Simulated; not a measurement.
# SiCa3OAgBiLi2, r2SCAN: a self-consistent calculation at fixed positions

Program: an electronic-structure code (development build), plane waves with its own PAW datasets. The cell is a stack of two films. It was generated, and needn't be a real material.

## Input

Lengths are in Å, energies in eV and positions fractional. Keys for the starting density, mixing and convergence are left out.

```yaml
crystal:
  lattice:
    - [4.849581, -0.021216, 0.112139]
    - [-0.021216, 4.943378, -0.024041]
    - [0.195784, -0.041973, 8.327027]
  atoms:
    - { symbol: Si, position: [0.28469, 0.347855, 0.421951] }
    - { symbol: Ca, position: [0.263063, 0.842972, 0.149573] }
    - { symbol: Ca, position: [0.792448, 0.359531, 0.144049] }
    - { symbol: Ca, position: [0.781185, 0.818492, 0.402585] }
    - { symbol: O, position: [0.788479, 0.833444, 0.142182] }
    - { symbol: Ag, position: [0.006037, 0.397822, 0.876066] }
    - { symbol: Bi, position: [0.485928, 0.435027, 0.651669] }
    - { symbol: Li, position: [0.997426, 0.905691, 0.670668] }
    - { symbol: Li, position: [0.510544, 0.889073, 0.862253] }
kpoints:
  mp_grid: { grid: [4, 4, 2], shift: [0.0, 0.0, 0.0] }
magnetization:
  spin_polarized: false
scf:
  occupations: { method: fermi_dirac, width: 0.0135 }
  lower_state_search: "off"
hamiltonian:
  pseudopotentials: { kind: paw }
  xc: r2scan
basis:
  ecutwfc: 500
```

## Result

- Free energy: -27098.7036 eV per cell, -3010.9671 eV per atom (its zero depends on the PAW datasets)
- Energy extrapolated to zero smearing: -27098.7028 eV per cell
- Valence electrons: 80
- k-points at the start of the run: 20
- Spin: not polarised

Electrons near each atom are the smooth valence density's integral over a sphere (radii in Å: Si 1.40, Ca 1.40, O 0.95, Ag 1.40, Bi 1.40, Li 1.40). The spheres may overlap, only waves up to 11 Å⁻¹ are summed, and the values aren't ionic charges.

| Atom | Electrons |
|---|---|
| Si 1 | 3.45 |
| Ca 2 | 8.49 |
| Ca 3 | 8.63 |
| Ca 4 | 8.59 |
| O 5 | 5.67 |
| Ag 6 | 18.10 |
| Bi 7 | 13.15 |
| Li 8 | 2.48 |
| Li 9 | 2.50 |

Long-wave Fourier components of the smooth valence density, as its integral over the cell times exp(-iG·r), in electrons:

| h k l | d, Å | Re | Im |
|---|---|---|---|
| 0 0 1 | 8.320 | 9.45 | 2.44 |
| 0 1 0 | 4.943 | -16.2 | -1.53 |
| 1 0 0 | 4.846 | 8.34 | 8.55 |
| 1 0 1 | 4.275 | 23.3 | -0.51 |
| 0 1 -1 | 4.268 | -17.6 | 12.0 |
| 0 1 1 | 4.232 | 11.6 | -21.0 |
| 0 0 2 | 4.160 | -6.19 | -4.49 |
| 1 0 -1 | 4.105 | 7.81 | -0.17 |
| 1 -1 0 | 3.475 | -0.78 | 4.00 |
| 1 1 0 | 3.446 | -4.57 | -4.29 |
| 1 -1 1 | 3.253 | -29.0 | 5.60 |
| 1 0 2 | 3.232 | 2.21 | 17.5 |
| 1 1 1 | 3.214 | -6.16 | -17.4 |
| 0 1 -2 | 3.198 | -3.50 | 3.23 |

This state isn't known to be the ground state.
